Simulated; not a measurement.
# Ga4Sr4Sn4, PBE: a self-consistent calculation at fixed positions

Program: an electronic-structure code (development build), plane waves with its own PAW datasets. The cell is strained, with displaced atoms. It was generated, and needn't be a real material.

## Input

Lengths are in Å, energies in eV and positions fractional. Keys for the starting density, mixing and convergence are left out.

```yaml
crystal:
  lattice:
    - [4.496535, 0.008494, -0.033361]
    - [-2.240911, 3.93323, 0.004342]
    - [-0.136786, -0.058416, 18.612467]
  atoms:
    - { symbol: Ga, position: [0.270781, 0.634496, 0.16659] }
    - { symbol: Ga, position: [0.652321, 0.284682, 0.663201] }
    - { symbol: Ga, position: [0.387879, 0.706819, 0.332313] }
    - { symbol: Ga, position: [0.652939, 0.299165, 0.840916] }
    - { symbol: Sr, position: [0.03437, 0.007237, 0.992197] }
    - { symbol: Sr, position: [0.037647, 0.945532, 0.474632] }
    - { symbol: Sn, position: [0.381351, 0.673353, 0.634933] }
    - { symbol: Sn, position: [0.709128, 0.369153, 0.121162] }
    - { symbol: Sn, position: [0.383245, 0.721917, 0.872167] }
    - { symbol: Sn, position: [0.665194, 0.371585, 0.387973] }
    - { symbol: Sr, position: [0.988191, 0.054692, 0.241179] }
    - { symbol: Sr, position: [0.98708, 0.049772, 0.737151] }
kpoints:
  mp_grid: { grid: [5, 5, 1], shift: [0.0, 0.5, 0.5] }
magnetization:
  spin_polarized: false
scf:
  occupations: { method: fermi_dirac }
  lower_state_search: "off"
hamiltonian:
  pseudopotentials: { kind: paw }
  xc: pbe
basis:
  ecutwfc: 420
```

## Result

- Free energy: -53408.0450 eV per cell, -4450.6704 eV per atom (its zero depends on the PAW datasets)
- Energy extrapolated to zero smearing: -53407.9938 eV per cell
- Valence electrons: 148
- k-points at the start of the run: 13
- Spin: not polarised

Electrons near each atom are the smooth valence density's integral over a sphere (radii in Å: Ga 1.40, Sr 1.40, Sn 1.40). The spheres may overlap, only waves up to 11 Å⁻¹ are summed, and the values aren't ionic charges.

| Atom | Electrons |
|---|---|
| Ga 1 | 12.20 |
| Ga 2 | 12.19 |
| Ga 3 | 12.02 |
| Ga 4 | 12.11 |
| Sr 5 | 7.99 |
| Sr 6 | 8.10 |
| Sn 7 | 12.44 |
| Sn 8 | 12.42 |
| Sn 9 | 12.42 |
| Sn 10 | 12.45 |
| Sr 11 | 8.20 |
| Sr 12 | 8.26 |

Long-wave Fourier components of the smooth valence density, as its integral over the cell times exp(-iG·r), in electrons:

| h k l | d, Å | Re | Im |
|---|---|---|---|
| 0 0 1 | 18.611 | 0.14 | 0.24 |
| 0 0 2 | 9.305 | -23.2 | 1.37 |
| 0 0 3 | 6.204 | 0.80 | -4.40 |
| 0 0 4 | 4.653 | -41.2 | 14.1 |
| 0 1 0 | 3.937 | -12.1 | -0.25 |
| 1 0 0 | 3.911 | -19.7 | 3.07 |
| 1 -1 0 | 3.898 | -18.3 | 1.88 |
| 0 1 -1 | 3.857 | -9.19 | -9.76 |
| 0 1 1 | 3.847 | 8.88 | 5.41 |
| 1 0 -1 | 3.840 | 11.9 | 7.16 |
| 1 -1 -1 | 3.823 | -6.67 | 4.04 |
| 1 0 1 | 3.815 | -2.52 | -9.58 |
| 1 -1 1 | 3.808 | -1.14 | -0.72 |
| 0 0 5 | 3.722 | -1.08 | -10.9 |

This state isn't known to be the ground state.
